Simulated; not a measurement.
# B5H9, PBE: a self-consistent calculation at fixed positions

Program: an electronic-structure code (development build), plane waves with its own PAW datasets. The cell is strained, with displaced atoms. It was generated, and needn't be a real material.

## Input

Lengths are in Å, energies in eV and positions fractional. Keys for the starting density, mixing and convergence are left out.

```yaml
crystal:
  lattice:
    - [0.026333, -0.002031, 5.403145]
    - [3.550018, -3.557777, 2.720447]
    - [3.556181, 3.590273, -2.685402]
  atoms:
    - { symbol: B, position: [0.206794, 0.002835, 0.015772] }
    - { symbol: H, position: [0.089153, 0.338707, 0.324421] }
    - { symbol: H, position: [0.426149, 0.669521, 0.341214] }
    - { symbol: H, position: [0.082286, 0.679116, 0.665261] }
    - { symbol: H, position: [0.767107, 0.350786, 0.684844] }
    - { symbol: H, position: [0.418445, 0.000687, 0.012731] }
    - { symbol: B, position: [0.997774, 0.171462, 0.169306] }
    - { symbol: B, position: [0.179765, 0.824387, 0.158956] }
    - { symbol: B, position: [0.00651, 0.817326, 0.831747] }
    - { symbol: B, position: [0.852719, 0.163634, 0.827834] }
    - { symbol: H, position: [0.981554, 0.99217, 0.284843] }
    - { symbol: H, position: [0.977656, 0.740087, 0.007955] }
    - { symbol: H, position: [0.701874, 0.993862, 0.715909] }
    - { symbol: H, position: [0.704869, 0.29451, 0.006466] }
kpoints:
  mp_grid: { grid: [4, 4, 4], shift: [0.0, 0.0, 0.0] }
magnetization:
  spin_polarized: false
scf:
  occupations: { method: fermi_dirac }
  lower_state_search: "off"
hamiltonian:
  pseudopotentials: { kind: paw }
  xc: pbe
basis:
  ecutwfc: 420
```

## Result

- Free energy: -921.7177 eV per cell, -65.8370 eV per atom (its zero depends on the PAW datasets)
- Energy extrapolated to zero smearing: -921.7177 eV per cell
- Valence electrons: 24
- k-points at the start of the run: 36
- Spin: not polarised

Electrons near each atom are the smooth valence density's integral over a sphere (radii in Å: B 1.15, H 0.66). The spheres may overlap, only waves up to 11 Å⁻¹ are summed, and the values aren't ionic charges.

| Atom | Electrons |
|---|---|
| B 1 | 4.21 |
| H 2 | 0.72 |
| H 3 | 0.71 |
| H 4 | 0.78 |
| H 5 | 0.72 |
| H 6 | 0.81 |
| B 7 | 3.77 |
| B 8 | 3.88 |
| B 9 | 3.79 |
| B 10 | 3.64 |
| H 11 | 0.71 |
| H 12 | 0.82 |
| H 13 | 0.72 |
| H 14 | 0.74 |

Long-wave Fourier components of the smooth valence density, as its integral over the cell times exp(-iG·r), in electrons:

| h k l | d, Å | Re | Im |
|---|---|---|---|
| 0 0 1 | 5.062 | 7.35 | -0.29 |
| 0 1 0 | 5.016 | 6.98 | 0.28 |
| 1 1 0 | 4.321 | 7.59 | -1.82 |
| 1 1 -1 | 4.311 | 7.78 | -1.58 |
| 1 0 0 | 4.308 | 7.94 | -1.61 |
| 1 0 -1 | 4.281 | 7.81 | -1.93 |
| 0 1 -1 | 3.573 | 4.64 | 0.21 |
| 0 1 1 | 3.553 | 4.32 | -0.26 |
| 1 0 1 | 2.760 | -1.46 | -0.98 |
| 1 1 1 | 2.759 | -1.39 | -1.30 |
| 1 1 -2 | 2.751 | -1.10 | -0.98 |
| 1 2 -1 | 2.747 | -1.68 | -0.77 |
| 1 2 0 | 2.745 | -2.08 | -0.83 |
| 1 0 -2 | 2.739 | -1.37 | -1.26 |

This state isn't known to be the ground state.
